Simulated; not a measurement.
# Cu8F16, LDA +U: a self-consistent calculation at fixed positions

Program: an electronic-structure code (development build), plane waves with its own PAW datasets. The cell is a slab in vacuum. It was generated, and needn't be a real material.

## Input

Lengths are in Å, energies in eV and positions fractional. Keys for the starting density, mixing and convergence are left out.

```yaml
crystal:
  lattice:
    - [4.698736, 0.0, 0.0]
    - [-0.07249, 4.762066, 0.0]
    - [0.0, 0.0, 21.807975]
  atoms:
    - { symbol: Cu, position: [0.990059, 0.01225, 0.03963], spin: 1.0 }
    - { symbol: Cu, position: [0.030332, 0.116793, 0.196996], spin: -1.0 }
    - { symbol: Cu, position: [0.004665, 0.164719, 0.341688], spin: 1.0 }
    - { symbol: Cu, position: [0.009094, 0.23796, 0.504317], spin: -1.0 }
    - { symbol: Cu, position: [0.488286, 0.542723, 0.11865], spin: 1.0 }
    - { symbol: Cu, position: [0.484772, 0.658209, 0.265934], spin: -1.0 }
    - { symbol: Cu, position: [0.482051, 0.710628, 0.420384], spin: 1.0 }
    - { symbol: Cu, position: [0.501587, 0.812599, 0.587691], spin: -1.0 }
    - { symbol: F, position: [0.26945, 0.302725, 0.029495] }
    - { symbol: F, position: [0.295885, 0.407705, 0.18661] }
    - { symbol: F, position: [0.275027, 0.489865, 0.348143] }
    - { symbol: F, position: [0.291358, 0.568727, 0.494444] }
    - { symbol: F, position: [0.778018, 0.268515, 0.118011] }
    - { symbol: F, position: [0.804355, 0.298245, 0.283734] }
    - { symbol: F, position: [0.778105, 0.425471, 0.43233] }
    - { symbol: F, position: [0.755235, 0.512671, 0.584361] }
    - { symbol: F, position: [0.682135, 0.739346, 0.040316] }
    - { symbol: F, position: [0.686684, 0.791794, 0.195264] }
    - { symbol: F, position: [0.699466, 0.890734, 0.357189] }
    - { symbol: F, position: [0.667641, 0.986767, 0.508521] }
    - { symbol: F, position: [0.180325, 0.872262, 0.11106] }
    - { symbol: F, position: [0.232997, 0.903546, 0.259422] }
    - { symbol: F, position: [0.21771, 0.004299, 0.419031] }
    - { symbol: F, position: [0.197785, 0.102449, 0.580571] }
kpoints:
  mp_grid: { grid: [4, 4, 1], shift: [0.0, 0.0, 0.0] }
magnetization:
  spin_polarized: true
scf:
  occupations: { method: fermi_dirac }
hamiltonian:
  pseudopotentials: { kind: paw }
  xc: lda
  hubbard:
    projectors: all-electron-ortho-atomic
    sites: [{ species: Cu, l: d, u: 3.88, j: 1.0 }]
basis:
  ecutwfc: 420
```

## Result

- Free energy: -65124.7066 eV per cell, -2713.5294 eV per atom (its zero depends on the PAW datasets)
- Energy extrapolated to zero smearing: -65124.6498 eV per cell
- Valence electrons: 264
- k-points at the start of the run: 10
- Spin: collinear

Electrons near each atom are the smooth valence density's integral over a sphere (radii in Å: Cu 1.40, F 0.96). The spheres may overlap, only waves up to 11 Å⁻¹ are summed, and the values aren't ionic charges. The spin moments are the program's own, from other spheres that don't overlap.

| Atom | Electrons | Spin moment, μB |
|---|---|---|
| Cu 1 | 18.53 | 0.66 |
| Cu 2 | 18.44 | -0.60 |
| Cu 3 | 19.11 | 0.65 |
| Cu 4 | 18.26 | -0.70 |
| Cu 5 | 18.60 | 0.67 |
| Cu 6 | 19.06 | -0.63 |
| Cu 7 | 18.86 | 0.74 |
| Cu 8 | 18.29 | -0.60 |
| F 9 | 6.60 | 0.11 |
| F 10 | 6.71 | -0.01 |
| F 11 | 6.64 | 0.03 |
| F 12 | 6.63 | 0.00 |
| F 13 | 6.63 | 0.04 |
| F 14 | 6.72 | 0.05 |
| F 15 | 6.62 | 0.00 |
| F 16 | 6.60 | -0.12 |
| F 17 | 6.61 | 0.13 |
| F 18 | 6.64 | -0.12 |
| F 19 | 6.67 | 0.10 |
| F 20 | 6.61 | -0.17 |
| F 21 | 6.63 | 0.13 |
| F 22 | 6.78 | -0.11 |
| F 23 | 6.65 | 0.11 |
| F 24 | 6.62 | -0.11 |

Long-wave Fourier components of the smooth valence density, as its integral over the cell times exp(-iG·r), in electrons:

| h k l | d, Å | Re | Im |
|---|---|---|---|
| 0 0 1 | 21.808 | -44.9 | -118 |
| 0 0 2 | 10.904 | 30.6 | -33.0 |
| 0 0 3 | 7.269 | -14.6 | -6.46 |
| 0 0 4 | 5.452 | -0.22 | -33.4 |
| 0 1 0 | 4.762 | 15.1 | 5.66 |
| 1 0 0 | 4.698 | -4.30 | -9.03 |
| 0 1 1 | 4.652 | -1.94 | -4.03 |
| 0 1 -1 | 4.652 | 4.25 | -5.51 |
| 1 0 1 | 4.593 | 5.87 | -4.05 |
| 1 0 -1 | 4.593 | 21.5 | 4.30 |
| 0 1 2 | 4.364 | 13.4 | -4.97 |
| 0 1 -2 | 4.364 | 4.07 | 0.47 |
| 0 0 5 | 4.362 | 15.0 | -5.22 |
| 1 0 2 | 4.315 | 7.02 | 12.2 |

A later search on this cell and these settings reached a state 2.5 meV per atom lower, so the state above isn't the ground state.
